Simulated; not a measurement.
# Ho2Se2, PBE: a self-consistent calculation at fixed positions

Program: an electronic-structure code (development build), plane waves with its own PAW datasets. The cell is disordered. It was generated, and needn't be a real material.

## Input

Lengths are in Å, energies in eV and positions fractional. Keys for the starting density, mixing and convergence are left out.

```yaml
crystal:
  lattice:
    - [5.159065, -0.757792, 0.112473]
    - [-0.395657, 4.027129, -0.786014]
    - [-0.335355, 0.2657, 4.580942]
  atoms:
    - { symbol: Ho, position: [0.156738, 0.120319, 0.412213] }
    - { symbol: Ho, position: [0.569844, 0.843694, 0.992701] }
    - { symbol: Se, position: [0.963874, 0.433675, 0.914506] }
    - { symbol: Se, position: [0.742065, 0.542517, 0.47011] }
kpoints:
  mp_grid: { grid: [4, 5, 4], shift: [0.0, 0.5, 0.0] }
magnetization:
  spin_polarized: false
scf:
  occupations: { method: fermi_dirac }
  lower_state_search: "off"
hamiltonian:
  pseudopotentials: { kind: paw }
  xc: pbe
basis:
  ecutwfc: 420
```

## Result

- Free energy: -33575.9261 eV per cell, -8393.9815 eV per atom (its zero depends on the PAW datasets)
- Energy extrapolated to zero smearing: -33575.2753 eV per cell
- Valence electrons: 74
- k-points at the start of the run: 42
- Spin: not polarised

Electrons near each atom are the smooth valence density's integral over a sphere (radii in Å: Ho 1.40, Se 1.40). The spheres may overlap, only waves up to 11 Å⁻¹ are summed, and the values aren't ionic charges.

| Atom | Electrons |
|---|---|
| Ho 1 | 19.02 |
| Ho 2 | 19.03 |
| Se 3 | 15.21 |
| Se 4 | 15.24 |

Long-wave Fourier components of the smooth valence density, as its integral over the cell times exp(-iG·r), in electrons:

| h k l | d, Å | Re | Im |
|---|---|---|---|
| 1 0 0 | 5.040 | 6.58 | 9.73 |
| 0 0 1 | 4.544 | 0.86 | -3.78 |
| 0 1 0 | 3.958 | -3.42 | 0.54 |
| 1 -1 0 | 3.580 | 4.52 | 2.47 |
| 1 0 -1 | 3.543 | -4.05 | 6.50 |
| 1 0 1 | 3.229 | -15.2 | 8.25 |
| 0 1 -1 | 3.226 | 3.65 | 21.6 |
| 1 -1 1 | 2.906 | -30.5 | 14.6 |
| 1 1 0 | 2.791 | -23.8 | -35.8 |
| 0 1 1 | 2.791 | -1.65 | 4.43 |
| 1 -1 -1 | 2.727 | -19.3 | 38.5 |
| 1 1 -1 | 2.561 | -8.48 | 11.2 |
| 2 0 0 | 2.520 | 2.09 | -17.1 |
| 2 -1 0 | 2.418 | 0.12 | -18.8 |

This state isn't known to be the ground state.
